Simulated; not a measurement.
# Br4F12, PBE: a self-consistent calculation at fixed positions

Program: an electronic-structure code (development build), plane waves with its own PAW datasets. The cell is a known structure type with other elements put in, at an estimated volume. It was generated, and needn't be a real material.

## Input

Lengths are in Å, energies in eV and positions fractional. Keys for the starting density, mixing and convergence are left out.

```yaml
crystal:
  lattice:
    - [9.114663, 0.0, 0.0]
    - [0.0, 6.293458, 0.0]
    - [0.0, 0.0, 4.671007]
  atoms:
    - { symbol: Br, position: [0.1582, 0.25, 0.379] }
    - { symbol: Br, position: [0.3418, 0.75, 0.879] }
    - { symbol: Br, position: [0.6582, 0.25, 0.121] }
    - { symbol: Br, position: [0.8418, 0.75, 0.621] }
    - { symbol: F, position: [0.0422, 0.25, 0.101] }
    - { symbol: F, position: [0.4578, 0.75, 0.601] }
    - { symbol: F, position: [0.5422, 0.25, 0.399] }
    - { symbol: F, position: [0.9578, 0.75, 0.899] }
    - { symbol: F, position: [0.1517, 0.5315, 0.3634] }
    - { symbol: F, position: [0.3483, 0.4685, 0.8634] }
    - { symbol: F, position: [0.6517, 0.9685, 0.1366] }
    - { symbol: F, position: [0.8483, 0.0315, 0.6366] }
    - { symbol: F, position: [0.8483, 0.4685, 0.6366] }
    - { symbol: F, position: [0.6517, 0.5315, 0.1366] }
    - { symbol: F, position: [0.3483, 0.0315, 0.8634] }
    - { symbol: F, position: [0.1517, 0.9685, 0.3634] }
kpoints:
  mp_grid: { grid: [2, 3, 4], shift: [0.5, 0.5, 0.0] }
magnetization:
  spin_polarized: false
scf:
  occupations: { method: gaussian, width: 0.011 }
  lower_state_search: "off"
hamiltonian:
  pseudopotentials: { kind: paw }
  xc: pbe
basis:
  ecutwfc: 420
```

## Result

- Free energy: -20812.4720 eV per cell, -1300.7795 eV per atom (its zero depends on the PAW datasets)
- Energy extrapolated to zero smearing: -20812.4720 eV per cell
- Valence electrons: 112
- k-points at the start of the run: 6
- Spin: not polarised

Electrons near each atom are the smooth valence density's integral over a sphere (radii in Å: Br 1.40, F 0.96). The spheres may overlap, only waves up to 11 Å⁻¹ are summed, and the values aren't ionic charges.

| Atom | Electrons |
|---|---|
| Br 1 | 7.51 |
| Br 2 | 7.51 |
| Br 3 | 7.51 |
| Br 4 | 7.51 |
| F 5 | 6.75 |
| F 6 | 6.75 |
| F 7 | 6.75 |
| F 8 | 6.75 |
| F 9 | 6.73 |
| F 10 | 6.73 |
| F 11 | 6.73 |
| F 12 | 6.73 |
| F 13 | 6.73 |
| F 14 | 6.73 |
| F 15 | 6.73 |
| F 16 | 6.73 |

Long-wave Fourier components of the smooth valence density, as its integral over the cell times exp(-iG·r), in electrons:

| h k l | d, Å | Re | Im |
|---|---|---|---|
| 2 0 0 | 4.557 | -2.06 | 0.00 |
| 1 0 1 | 4.157 | -6.15 | 0.00 |
| 1 0 -1 | 4.157 | -6.15 | 0.00 |
| 0 1 1 | 3.751 | -16.6 | 0.00 |
| 0 1 -1 | 3.751 | 16.6 | 0.00 |
| 2 1 0 | 3.691 | -15.7 | 0.00 |
| 2 -1 0 | 3.691 | 15.7 | 0.00 |
| 1 1 1 | 3.469 | -1.87 | 0.00 |
| 1 1 -1 | 3.469 | -1.87 | 0.00 |
| 1 -1 1 | 3.469 | 1.87 | 0.00 |
| 1 -1 -1 | 3.469 | 1.87 | 0.00 |
| 2 0 1 | 3.262 | -45.8 | 0.00 |
| 2 0 -1 | 3.262 | 45.8 | 0.00 |
| 0 2 0 | 3.147 | 7.72 | 0.00 |

This state isn't known to be the ground state.
